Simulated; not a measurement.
# Lu2Se2Au2, r2SCAN: a self-consistent calculation at fixed positions

Program: an electronic-structure code (development build), plane waves with its own PAW datasets. The cell is a known structure type with other elements put in, then strained and with its atoms displaced. It was generated, and needn't be a real material.

## Input

Lengths are in Å, energies in eV and positions fractional. Keys for the starting density, mixing and convergence are left out.

```yaml
crystal:
  lattice:
    - [2.263473, 3.925296, 0.021638]
    - [-2.263417, 3.925264, 0.008114]
    - [0.022664, 0.028788, 7.652935]
  atoms:
    - { symbol: Lu, position: [0.083718, 0.93012, 0.009656] }
    - { symbol: Lu, position: [0.074005, 0.95075, 0.501876] }
    - { symbol: Se, position: [0.326524, 0.342858, 0.297116] }
    - { symbol: Se, position: [0.376347, 0.306869, 0.723938] }
    - { symbol: Au, position: [0.653863, 0.731186, 0.240829] }
    - { symbol: Au, position: [0.623884, 0.707194, 0.790651] }
kpoints:
  mp_grid: { grid: [5, 5, 3], shift: [0.0, 0.5, 0.5] }
magnetization:
  spin_polarized: false
scf:
  occupations: { method: fermi_dirac }
  lower_state_search: "off"
hamiltonian:
  pseudopotentials: { kind: paw }
  xc: r2scan
basis:
  ecutwfc: 500
```

## Result

- Free energy: -66774.1260 eV per cell, -11129.0210 eV per atom (its zero depends on the PAW datasets)
- Energy extrapolated to zero smearing: -66774.0871 eV per cell
- Valence electrons: 120
- k-points at the start of the run: 38
- Spin: not polarised

Electrons near each atom are the smooth valence density's integral over a sphere (radii in Å: Lu 1.40, Se 1.40, Au 1.40). The spheres may overlap, only waves up to 11 Å⁻¹ are summed, and the values aren't ionic charges.

| Atom | Electrons |
|---|---|
| Lu 1 | 22.71 |
| Lu 2 | 22.71 |
| Se 3 | 15.20 |
| Se 4 | 15.19 |
| Au 5 | 18.01 |
| Au 6 | 18.03 |

Long-wave Fourier components of the smooth valence density, as its integral over the cell times exp(-iG·r), in electrons:

| h k l | d, Å | Re | Im |
|---|---|---|---|
| 0 0 1 | 7.653 | -1.37 | -1.24 |
| 1 1 0 | 3.925 | 9.84 | -4.06 |
| 0 1 0 | 3.922 | 19.4 | 19.9 |
| 1 0 0 | 3.921 | 1.22 | -16.9 |
| 0 0 2 | 3.826 | -9.65 | 5.40 |
| 1 1 1 | 3.503 | 1.97 | -3.52 |
| 1 0 1 | 3.503 | -0.87 | 1.01 |
| 0 1 -1 | 3.492 | -2.03 | 11.5 |
| 0 1 1 | 3.488 | 3.40 | 10.5 |
| 1 1 -1 | 3.482 | -1.26 | -10.5 |
| 1 0 -1 | 3.477 | -0.01 | 12.0 |
| 1 0 2 | 2.751 | 51.0 | -21.7 |
| 1 1 2 | 2.750 | 54.3 | -10.4 |
| 0 1 -2 | 2.741 | 42.9 | 13.7 |

This state isn't known to be the ground state.
